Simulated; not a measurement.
# Bi4Ce2Au2, PBE +U: a self-consistent calculation at fixed positions

Program: an electronic-structure code (development build), plane waves with its own PAW datasets. The cell is strained, with displaced atoms. It was generated, and needn't be a real material.

## Input

Lengths are in Å, energies in eV and positions fractional. Keys for the starting density, mixing and convergence are left out.

```yaml
crystal:
  lattice:
    - [4.658086, 0.205564, -0.038407]
    - [0.205564, 4.638594, -0.071654]
    - [-0.082468, -0.153857, 9.749811]
  atoms:
    - { symbol: Bi, position: [0.261509, 0.24412, 0.808632] }
    - { symbol: Bi, position: [0.745408, 0.744227, 0.182628] }
    - { symbol: Ce, position: [0.766459, 0.731242, 0.763079], spin: 1.0 }
    - { symbol: Ce, position: [0.242177, 0.261279, 0.251991], spin: 1.0 }
    - { symbol: Bi, position: [0.757158, 0.240164, 0.491322] }
    - { symbol: Bi, position: [0.262791, 0.810414, 0.495424] }
    - { symbol: Au, position: [0.761666, 0.248674, 0.006376] }
    - { symbol: Au, position: [0.236863, 0.761348, 0.985333] }
kpoints:
  mp_grid: { grid: [4, 4, 2], shift: [0.5, 0.5, 0.0] }
magnetization:
  spin_polarized: true
scf:
  occupations: { method: fermi_dirac }
hamiltonian:
  pseudopotentials: { kind: paw }
  xc: pbe
  hubbard:
    projectors: all-electron-ortho-atomic
    sites: [{ species: Ce, l: f, u_eff: 5.66 }]
basis:
  ecutwfc: 420
```

## Result

- Free energy: -89038.6105 eV per cell, -11129.8263 eV per atom (its zero depends on the PAW datasets)
- Energy extrapolated to zero smearing: -89038.5701 eV per cell
- Valence electrons: 122
- k-points at the start of the run: 16
- Spin: collinear
- Total spin moment of the cell: about 2.0 μB

Electrons near each atom are the smooth valence density's integral over a sphere (radii in Å: Bi 1.40, Ce 1.40, Au 1.40). The spheres may overlap, only waves up to 11 Å⁻¹ are summed, and the values aren't ionic charges. The spin moments are the program's own, from other spheres that don't overlap.

| Atom | Electrons | Spin moment, μB |
|---|---|---|
| Bi 1 | 12.94 | -0.01 |
| Bi 2 | 12.94 | -0.01 |
| Ce 3 | 9.33 | 0.99 |
| Ce 4 | 9.35 | 1.00 |
| Bi 5 | 12.94 | -0.01 |
| Bi 6 | 12.94 | 0.00 |
| Au 7 | 17.87 | 0.00 |
| Au 8 | 17.87 | 0.00 |

Long-wave Fourier components of the smooth valence density, as its integral over the cell times exp(-iG·r), in electrons:

| h k l | d, Å | Re | Im |
|---|---|---|---|
| 0 0 1 | 9.745 | 19.7 | 0.03 |
| 0 0 2 | 4.873 | 21.9 | 4.17 |
| 1 0 0 | 4.644 | 2.06 | 0.03 |
| 0 1 0 | 4.623 | 4.59 | -0.86 |
| 0 1 -1 | 4.227 | -6.63 | 1.54 |
| 1 0 -1 | 4.216 | -5.24 | 1.27 |
| 1 0 1 | 4.169 | 9.87 | 1.27 |
| 0 1 1 | 4.129 | -0.21 | 2.13 |
| 1 1 0 | 3.431 | 14.0 | -4.80 |
| 0 1 -2 | 3.406 | -3.13 | -0.78 |
| 1 0 -2 | 3.387 | -13.3 | 0.95 |
| 1 0 2 | 3.337 | 16.1 | 0.93 |
| 0 1 2 | 3.305 | 14.4 | 0.76 |
| 1 1 -1 | 3.270 | 2.49 | 3.09 |

This state isn't known to be the ground state. An open f shell has many self-consistent states, and a run often ends in a higher one.
